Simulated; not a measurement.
# Ir4O8, r2SCAN: a self-consistent calculation at fixed positions

Program: an electronic-structure code (development build), plane waves with its own PAW datasets. The cell is strained, with displaced atoms. It was generated, and needn't be a real material.

## Input

Lengths are in Å, energies in eV and positions fractional. Keys for the starting density, mixing and convergence are left out.

```yaml
crystal:
  lattice:
    - [4.600179, -0.013453, -0.02044]
    - [-0.013453, 4.596985, 0.009731]
    - [-0.028661, 0.013645, 6.450972]
  atoms:
    - { symbol: Ir, position: [0.967844, 0.026239, 0.021047] }
    - { symbol: Ir, position: [0.001914, 0.991875, 0.494632] }
    - { symbol: Ir, position: [0.491657, 0.442643, 0.241031] }
    - { symbol: Ir, position: [0.470332, 0.46243, 0.727532] }
    - { symbol: O, position: [0.293366, 0.259787, 0.976345] }
    - { symbol: O, position: [0.373677, 0.271259, 0.508279] }
    - { symbol: O, position: [0.172289, 0.796958, 0.280053] }
    - { symbol: O, position: [0.135104, 0.797306, 0.748564] }
    - { symbol: O, position: [0.73183, 0.709425, 0.036953] }
    - { symbol: O, position: [0.734004, 0.693581, 0.500343] }
    - { symbol: O, position: [0.811877, 0.185778, 0.261039] }
    - { symbol: O, position: [0.755122, 0.201406, 0.758544] }
kpoints:
  mp_grid: { grid: [4, 4, 3], shift: [0.0, 0.5, 0.5] }
magnetization:
  spin_polarized: false
scf:
  occupations: { method: gaussian, width: 0.0263 }
  lower_state_search: "off"
hamiltonian:
  pseudopotentials: { kind: paw }
  xc: r2scan
basis:
  ecutwfc: 500
```

## Result

- Free energy: -52327.2331 eV per cell, -4360.6028 eV per atom (its zero depends on the PAW datasets)
- Energy extrapolated to zero smearing: -52327.2316 eV per cell
- Valence electrons: 116
- k-points at the start of the run: 24
- Spin: not polarised

Electrons near each atom are the smooth valence density's integral over a sphere (radii in Å: Ir 1.40, O 0.95). The spheres may overlap, only waves up to 11 Å⁻¹ are summed, and the values aren't ionic charges.

| Atom | Electrons |
|---|---|
| Ir 1 | 16.73 |
| Ir 2 | 16.76 |
| Ir 3 | 16.12 |
| Ir 4 | 16.79 |
| O 5 | 5.78 |
| O 6 | 5.95 |
| O 7 | 5.75 |
| O 8 | 5.68 |
| O 9 | 5.74 |
| O 10 | 5.72 |
| O 11 | 5.91 |
| O 12 | 5.79 |

Long-wave Fourier components of the smooth valence density, as the integral over the cell of the density times exp(-iG·r), in electrons:

| h k l | d, Å | Re | Im |
|---|---|---|---|
| 0 0 1 | 6.451 | -2.78 | -2.60 |
| 1 0 0 | 4.600 | 1.86 | 2.58 |
| 0 1 0 | 4.597 | 3.52 | -9.20 |
| 1 0 -1 | 3.761 | -0.76 | 4.70 |
| 0 1 1 | 3.751 | 1.78 | -5.60 |
| 0 1 -1 | 3.736 | 0.71 | -0.79 |
| 1 0 1 | 3.730 | 4.95 | -0.30 |
| 1 -1 0 | 3.261 | 44.5 | -8.64 |
| 1 1 0 | 3.242 | 41.9 | 14.8 |
| 0 0 2 | 3.225 | -0.38 | -4.59 |
| 1 -1 -1 | 2.921 | -0.67 | 8.23 |
| 1 1 -1 | 2.901 | -0.38 | -0.13 |
| 1 -1 1 | 2.900 | 0.20 | 4.79 |
| 1 1 1 | 2.893 | -5.99 | -3.94 |

This state isn't known to be the ground state.
